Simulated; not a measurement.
# SrAu5, a composed functional: a self-consistent calculation at fixed positions

Program: an electronic-structure code (development build), plane waves with its own PAW datasets. The cell is strained, with displaced atoms. It was generated, and needn't be a real material.

## Input

Lengths are in Å, energies in eV and positions fractional. Keys for the starting density, mixing and convergence are left out.

```yaml
crystal:
  lattice:
    - [2.797951, 4.793594, -0.014846]
    - [-2.76893, 4.776838, -0.016208]
    - [0.001118, -0.014707, 4.556036]
  atoms:
    - { symbol: Sr, position: [0.007002, 0.993394, 0.000923] }
    - { symbol: Au, position: [0.336869, 0.329606, 0.999171] }
    - { symbol: Au, position: [0.665453, 0.672775, 0.985448] }
    - { symbol: Au, position: [0.505777, 0.501153, 0.496903] }
    - { symbol: Au, position: [0.499799, 1.8e-05, 0.499445] }
    - { symbol: Au, position: [0.99158, 0.504302, 0.487352] }
kpoints:
  mp_grid: { grid: [2, 2, 3], shift: [0, 0, 0] }
magnetization:
  spin_polarized: false
scf:
  occupations: { method: fermi_dirac }
hamiltonian:
  pseudopotentials: { kind: paw }
  xc:
    exchange: pbe
    correlation: pbe
    exx: { coeff: 0.218, omega: 0.29 }
basis:
  ecutwfc: 420
```

## Result

The hybrid ran on the mesh above. Its free energy and density were then corrected to a 4×4×4 mesh, by adding the change that a PBE run showed between the two meshes.

- Free energy: -69308.1238 eV per cell, -11551.3540 eV per atom (its zero depends on the PAW datasets)
- Valence electrons: 105
- k-points at the start of the run: 8
- Spin: not polarised

Electrons near each atom are the smooth valence density's integral over a sphere (radii in Å: Sr 1.40, Au 1.40). The spheres may overlap, only waves up to 11 Å⁻¹ are summed, and the values aren't ionic charges.

| Atom | Electrons |
|---|---|
| Sr 1 | 8.01 |
| Au 2 | 17.95 |
| Au 3 | 17.98 |
| Au 4 | 17.99 |
| Au 5 | 18.00 |
| Au 6 | 17.97 |

Long-wave Fourier components of the smooth valence density, as the integral over the cell of the density times exp(-iG·r), in electrons:

| h k l | d, Å | Re | Im |
|---|---|---|---|
| 1 0 0 | 4.825 | -24.7 | 1.17 |
| 0 1 0 | 4.799 | -23.4 | 0.93 |
| 1 1 0 | 4.785 | -24.6 | -0.87 |
| 0 0 1 | 4.556 | -8.49 | -0.13 |
| 1 0 -1 | 3.317 | 5.76 | 0.08 |
| 0 1 -1 | 3.310 | 6.70 | -0.79 |
| 1 1 -1 | 3.310 | 3.87 | 0.99 |
| 1 0 1 | 3.308 | 3.98 | -2.66 |
| 0 1 1 | 3.298 | 4.81 | 0.43 |
| 1 1 1 | 3.289 | 5.62 | 1.25 |
| 1 -1 0 | 2.783 | 15.0 | -1.55 |
| 2 1 0 | 2.775 | 15.0 | -0.63 |
| 1 2 0 | 2.761 | 14.9 | 0.20 |
| 2 0 0 | 2.412 | 22.3 | 0.16 |

This state isn't known to be the ground state.
